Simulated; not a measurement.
# GdNaMgC2O6, r2SCAN: a self-consistent calculation at fixed positions

Program: an electronic-structure code (development build), plane waves with its own PAW datasets. The cell is a crystal's, with a point defect. It was generated, and needn't be a real material.

## Input

Lengths are in Å, energies in eV and positions fractional. Keys for the starting density, mixing and convergence are left out.

```yaml
crystal:
  lattice:
    - [2.367323, 4.114954, 0.161015]
    - [-2.668522, 4.288851, 0.262575]
    - [-0.012003, -2.530598, 5.311613]
  atoms:
    - { symbol: Gd, position: [0.198391, 0.224166, 0.612274] }
    - { symbol: Na, position: [0.777094, 0.805008, 0.386701] }
    - { symbol: Mg, position: [0.983556, 0.999672, 0.995483] }
    - { symbol: C, position: [0.589218, 0.583102, 0.753897] }
    - { symbol: C, position: [0.398221, 0.402962, 0.224098] }
    - { symbol: O, position: [0.783507, 0.289682, 0.755134] }
    - { symbol: O, position: [0.655722, 0.803823, 0.75688] }
    - { symbol: O, position: [0.30903, 0.68173, 0.777983] }
    - { symbol: O, position: [0.216368, 0.69523, 0.238153] }
    - { symbol: O, position: [0.341515, 0.190709, 0.241225] }
    - { symbol: O, position: [0.697554, 0.320823, 0.230686] }
kpoints:
  mp_grid: { grid: [5, 4, 4], shift: [0.0, 0.5, 0.5] }
magnetization:
  spin_polarized: false
scf:
  occupations: { method: fermi_dirac }
  lower_state_search: standard
hamiltonian:
  pseudopotentials: { kind: paw }
  xc: r2scan
basis:
  ecutwfc: 500
```

## Result

- Free energy: -16672.2049 eV per cell, -1515.6550 eV per atom (its zero depends on the PAW datasets)
- Energy extrapolated to zero smearing: -16672.1364 eV per cell
- Valence electrons: 81
- k-points at the start of the run: 40
- Spin: not polarised

Electrons near each atom are the smooth valence density's integral over a sphere (radii in Å: Gd 1.40, Na 1.40, Mg 1.40, C 1.06, O 0.95). The spheres may overlap, only waves up to 11 Å⁻¹ are summed, and the values aren't ionic charges.

| Atom | Electrons |
|---|---|
| Gd 1 | 16.07 |
| Na 2 | 8.48 |
| Mg 3 | 9.56 |
| C 4 | 6.16 |
| C 5 | 6.10 |
| O 6 | 6.02 |
| O 7 | 6.05 |
| O 8 | 6.15 |
| O 9 | 6.00 |
| O 10 | 6.08 |
| O 11 | 6.08 |

Long-wave Fourier components of the smooth valence density, as its integral over the cell times exp(-iG·r), in electrons:

| h k l | d, Å | Re | Im |
|---|---|---|---|
| 0 0 1 | 5.430 | -5.30 | 4.61 |
| 0 1 0 | 4.377 | 4.29 | -6.55 |
| 1 0 0 | 4.071 | 1.83 | -4.46 |
| 1 1 -1 | 3.956 | 5.64 | 5.48 |
| 1 1 0 | 3.875 | 1.33 | -1.49 |
| 0 1 -1 | 3.769 | 2.38 | 4.30 |
| 1 0 -1 | 3.692 | 2.00 | 2.07 |
| 0 1 1 | 3.134 | 4.06 | 3.75 |
| 1 0 1 | 2.947 | 3.44 | 4.03 |
| 1 1 -2 | 2.784 | 2.66 | -3.14 |
| 0 0 2 | 2.715 | -19.0 | -3.52 |
| 1 1 1 | 2.700 | 32.3 | 0.91 |
| 1 0 -2 | 2.546 | 29.4 | 1.36 |
| 0 1 -2 | 2.528 | 29.5 | -1.69 |

This state isn't known to be the ground state.
